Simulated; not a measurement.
# Cs2MoKF6, PBE: a self-consistent calculation at fixed positions

Program: an electronic-structure code (development build), plane waves with its own PAW datasets. The cell is a known structure type with other elements put in, at an estimated volume. It was generated, and needn't be a real material.

## Input

Lengths are in Å, energies in eV and positions fractional. Keys for the starting density, mixing and convergence are left out.

```yaml
crystal:
  lattice:
    - [0.0, 4.507117, 4.507117]
    - [4.507117, 0.0, 4.507117]
    - [4.507117, 4.507117, 0.0]
  atoms:
    - { symbol: Cs, position: [0.25, 0.25, 0.25] }
    - { symbol: Cs, position: [0.75, 0.75, 0.75] }
    - { symbol: Mo, position: [0.0, 0.0, 0.0] }
    - { symbol: K, position: [0.5, 0.5, 0.5] }
    - { symbol: F, position: [0.784, 0.216, 0.216] }
    - { symbol: F, position: [0.216, 0.784, 0.216] }
    - { symbol: F, position: [0.216, 0.784, 0.784] }
    - { symbol: F, position: [0.784, 0.216, 0.784] }
    - { symbol: F, position: [0.216, 0.216, 0.784] }
    - { symbol: F, position: [0.784, 0.784, 0.216] }
kpoints:
  mp_grid: { grid: [4, 4, 4], shift: [0.0, 0.0, 0.0] }
magnetization:
  spin_polarized: false
scf:
  occupations: { method: fermi_dirac, width: 0.1046 }
  lower_state_search: "off"
hamiltonian:
  pseudopotentials: { kind: paw }
  xc: pbe
basis:
  ecutwfc: 420
```

## Result

- Free energy: -22693.2595 eV per cell, -2269.3259 eV per atom (its zero depends on the PAW datasets)
- Energy extrapolated to zero smearing: -22693.0512 eV per cell
- Valence electrons: 83
- k-points at the start of the run: 8
- Spin: not polarised

Electrons near each atom are the smooth valence density's integral over a sphere (radii in Å: Cs 1.40, Mo 1.40, K 1.40, F 0.96). The spheres may overlap, only waves up to 11 Å⁻¹ are summed, and the values aren't ionic charges.

| Atom | Electrons |
|---|---|
| Cs 1 | 6.70 |
| Cs 2 | 6.70 |
| Mo 3 | 13.58 |
| K 4 | 7.91 |
| F 5 | 6.76 |
| F 6 | 6.76 |
| F 7 | 6.76 |
| F 8 | 6.76 |
| F 9 | 6.76 |
| F 10 | 6.76 |

Long-wave Fourier components of the smooth valence density, as its integral over the cell times exp(-iG·r), in electrons:

| h k l | d, Å | Re | Im |
|---|---|---|---|
| 0 0 1 | 5.204 | 12.3 | 0.00 |
| 0 1 0 | 5.204 | 12.3 | 0.00 |
| 1 0 0 | 5.204 | 12.3 | 0.00 |
| 1 1 1 | 5.204 | 12.3 | 0.00 |
| 0 1 1 | 4.507 | 20.3 | 0.00 |
| 1 0 1 | 4.507 | 20.3 | 0.00 |
| 1 1 0 | 4.507 | 20.3 | 0.00 |
| 0 1 -1 | 3.187 | 10.9 | 0.00 |
| 1 0 -1 | 3.187 | 10.9 | 0.00 |
| 1 1 2 | 3.187 | 10.9 | 0.00 |
| 1 2 1 | 3.187 | 10.9 | 0.00 |
| 1 -1 0 | 3.187 | 10.9 | 0.00 |
| 2 1 1 | 3.187 | 10.9 | 0.00 |
| 0 1 2 | 2.718 | 0.52 | 0.00 |

This state isn't known to be the ground state.
